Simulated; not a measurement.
# Y, r2SCAN: a self-consistent calculation at fixed positions

Program: an electronic-structure code (development build), plane waves with its own PAW datasets. The system is an isolated atom, molecule or cluster in a periodic box.

## Input

Lengths are in Å, energies in eV and positions fractional. Keys for the starting density, mixing and convergence are left out.

```yaml
crystal:
  lattice:
    - [8.709491, 0.0, 0.0]
    - [0.0, 8.861014, 0.0]
    - [0.0, 0.0, 8.564137]
  atoms:
    - { symbol: "Y", position: [0.5, 0.5, 0.5], spin: 1.0 }
kpoints:
  mp_grid: { grid: [1, 1, 1], shift: [0.0, 0.0, 0.0] }
magnetization:
  spin_polarized: true
scf:
  occupations: { method: fermi_dirac, width: 0.0502 }
hamiltonian:
  pseudopotentials: { kind: paw }
  xc: r2scan
basis:
  ecutwfc: 500
```

## Result

- Free energy: -3855.7686 eV per cell, -3855.7686 eV per atom (its zero depends on the PAW datasets)
- Energy extrapolated to zero smearing: -3855.7686 eV per cell
- Valence electrons: 11
- k-points at the start of the run: 1
- Spin: collinear
- Total spin moment of the cell: about 1.0 μB

Electrons near each atom are the smooth valence density's integral over a sphere (radii in Å: Y 1.40). The spheres may overlap, only waves up to 11 Å⁻¹ are summed, and the values aren't ionic charges. The spin moments are the program's own, from other spheres that don't overlap.

| Atom | Electrons | Spin moment, μB |
|---|---|---|
| Y 1 | 8.73 | 0.99 |

Long-wave Fourier components of the smooth valence density, as its integral over the cell times exp(-iG·r), in electrons:

| h k l | d, Å | Re | Im |
|---|---|---|---|
| 0 1 0 | 8.861 | -9.72 | 0.00 |
| 1 0 0 | 8.710 | -9.66 | 0.00 |
| 0 0 1 | 8.564 | -9.62 | 0.00 |
| 1 1 0 | 6.211 | 8.69 | 0.00 |
| 1 -1 0 | 6.211 | 8.69 | 0.00 |
| 0 1 1 | 6.158 | 8.65 | 0.00 |
| 0 1 -1 | 6.158 | 8.65 | 0.00 |
| 1 0 1 | 6.106 | 8.58 | 0.00 |
| 1 0 -1 | 6.106 | 8.58 | 0.00 |
| 1 1 1 | 5.028 | -7.82 | 0.00 |
| 1 1 -1 | 5.028 | -7.82 | 0.00 |
| 1 -1 1 | 5.028 | -7.82 | 0.00 |
| 1 -1 -1 | 5.028 | -7.82 | 0.00 |
| 0 2 0 | 4.431 | 7.41 | 0.00 |

This state isn't known to be the ground state.
